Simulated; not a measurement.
# Si6C6, r2SCAN: a self-consistent calculation at fixed positions

Program: an electronic-structure code (development build), plane waves with its own PAW datasets. The cell is strained, with displaced atoms. It was generated, and needn't be a real material.

## Input

Lengths are in Å, energies in eV and positions fractional. Keys for the starting density, mixing and convergence are left out.

```yaml
crystal:
  lattice:
    - [1.511829, 2.613341, -0.013221]
    - [-1.491158, 2.601407, -0.012319]
    - [-0.004428, -0.072386, 14.524232]
  atoms:
    - { symbol: Si, position: [0.010171, 0.985629, 0.988556] }
    - { symbol: Si, position: [0.997189, 0.029803, 0.502693] }
    - { symbol: Si, position: [0.299605, 0.330428, 0.155554] }
    - { symbol: Si, position: [0.6293, 0.69527, 0.669811] }
    - { symbol: Si, position: [0.633674, 0.645549, 0.316006] }
    - { symbol: Si, position: [0.356353, 0.345501, 0.834677] }
    - { symbol: C, position: [0.301697, 0.372194, 0.046654] }
    - { symbol: C, position: [0.64657, 0.674644, 0.543528] }
    - { symbol: C, position: [0.688457, 0.725491, 0.208327] }
    - { symbol: C, position: [0.301244, 0.360739, 0.710832] }
    - { symbol: C, position: [0.013185, 0.959784, 0.379951] }
    - { symbol: C, position: [0.987569, 0.015971, 0.867927] }
kpoints:
  mp_grid: { grid: [7, 7, 2], shift: [0.5, 0.0, 0.5] }
magnetization:
  spin_polarized: false
scf:
  occupations: { method: fermi_dirac }
  lower_state_search: "off"
hamiltonian:
  pseudopotentials: { kind: paw }
  xc: r2scan
basis:
  ecutwfc: 500
```

## Result

- Free energy: -5342.8825 eV per cell, -445.2402 eV per atom (its zero depends on the PAW datasets)
- Energy extrapolated to zero smearing: -5342.8729 eV per cell
- Valence electrons: 48
- k-points at the start of the run: 49
- Spin: not polarised

Electrons near each atom are the smooth valence density's integral over a sphere (radii in Å: Si 1.40, C 1.06). The spheres may overlap, only waves up to 11 Å⁻¹ are summed, and the values aren't ionic charges.

| Atom | Electrons |
|---|---|
| Si 1 | 4.72 |
| Si 2 | 4.96 |
| Si 3 | 5.26 |
| Si 4 | 4.92 |
| Si 5 | 4.85 |
| Si 6 | 5.17 |
| C 7 | 4.50 |
| C 8 | 4.46 |
| C 9 | 4.58 |
| C 10 | 4.49 |
| C 11 | 4.20 |
| C 12 | 4.61 |

Long-wave Fourier components of the smooth valence density, as its integral over the cell times exp(-iG·r), in electrons:

| h k l | d, Å | Re | Im |
|---|---|---|---|
| 0 0 1 | 14.524 | 0.44 | 0.43 |
| 0 0 2 | 7.262 | -0.59 | -0.36 |
| 0 0 3 | 4.841 | -0.88 | -0.08 |
| 0 0 4 | 3.631 | 0.07 | -0.59 |
| 0 0 5 | 2.905 | -0.29 | -0.21 |
| 1 0 0 | 2.611 | 0.59 | -0.56 |
| 1 1 0 | 2.607 | -0.49 | 0.84 |
| 0 1 0 | 2.593 | -0.04 | 1.17 |
| 1 0 -1 | 2.572 | -2.05 | -3.44 |
| 1 1 -1 | 2.571 | 1.33 | 2.88 |
| 1 0 1 | 2.568 | 3.26 | -3.36 |
| 1 1 1 | 2.562 | -2.21 | 4.94 |
| 0 1 -1 | 2.555 | -3.58 | -3.27 |
| 0 1 1 | 2.551 | 2.87 | -4.28 |

This state isn't known to be the ground state.
